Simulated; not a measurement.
# Si4V2, PBEsol: a self-consistent calculation at fixed positions

Program: an electronic-structure code (development build), plane waves with its own PAW datasets. The cell is a known structure type with other elements put in, at an estimated volume. It was generated, and needn't be a real material.

## Input

Lengths are in Å, energies in eV and positions fractional. Keys for the starting density, mixing and convergence are left out.

```yaml
crystal:
  lattice:
    - [-2.775721, 2.775721, 2.38726]
    - [2.775721, -2.775721, 2.38726]
    - [2.775721, 2.775721, -2.38726]
  atoms:
    - { symbol: Si, position: [0.65568, 0.15568, 0.81136] }
    - { symbol: Si, position: [0.15568, 0.34432, 0.5] }
    - { symbol: Si, position: [0.34432, 0.84432, 0.18864] }
    - { symbol: Si, position: [0.84432, 0.65568, 0.5] }
    - { symbol: V, position: [0.25, 0.25, 0.0], spin: 2, spin_axis: [0.60008, 0.0319, 0.7993] }
    - { symbol: V, position: [0.75, 0.75, 0.0], spin: 2, spin_axis: [-0.90526, -0.02217, 0.42428] }
kpoints:
  mp_grid: { grid: [5, 5, 5], shift: [0.0, 0.0, 0.0] }
magnetization:
  noncollinear: true
  spin_orbit: false
scf:
  occupations: { method: fermi_dirac }
hamiltonian:
  pseudopotentials: { kind: paw }
  xc: pbesol
basis:
  ecutwfc: 420
```

## Result

- Free energy: -8256.9736 eV per cell, -1376.1623 eV per atom (its zero depends on the PAW datasets)
- Energy extrapolated to zero smearing: -8256.9038 eV per cell
- Valence electrons: 42
- k-points at the start of the run: 18
- Spin: spinor wavefunctions, with every site's spin moment under 0.01 μB

Electrons near each atom are the smooth valence density's integral over a sphere (radii in Å: Si 1.40, V 1.40). The spheres may overlap, only waves up to 11 Å⁻¹ are summed, and the values aren't ionic charges.

| Atom | Electrons |
|---|---|
| Si 1 | 3.82 |
| Si 2 | 3.82 |
| Si 3 | 3.82 |
| Si 4 | 3.82 |
| V 5 | 13.31 |
| V 6 | 13.31 |

Long-wave Fourier components of the smooth valence density, as its integral over the cell times exp(-iG·r), in electrons:

| h k l | d, Å | Re | Im |
|---|---|---|---|
| 0 0 1 | 3.925 | 17.6 | 0.00 |
| 1 -1 0 | 3.925 | 17.6 | 0.00 |
| 1 -1 1 | 2.776 | 14.6 | 0.00 |
| 1 -1 -1 | 2.776 | 14.6 | 0.00 |
| 1 1 -1 | 2.387 | -11.9 | 0.00 |
| 0 1 1 | 2.203 | 0.68 | 0.00 |
| 0 1 -2 | 2.203 | -0.68 | 0.00 |
| 1 0 1 | 2.203 | -0.68 | 0.00 |
| 1 0 -2 | 2.203 | 0.68 | 0.00 |
| 1 -2 0 | 2.203 | -0.68 | 0.00 |
| 1 -2 1 | 2.203 | 0.68 | 0.00 |
| 2 -1 0 | 2.203 | 0.68 | 0.00 |
| 2 -1 -1 | 2.203 | -0.68 | 0.00 |
| 0 2 -1 | 2.040 | -11.6 | 0.00 |

This state isn't known to be the ground state.
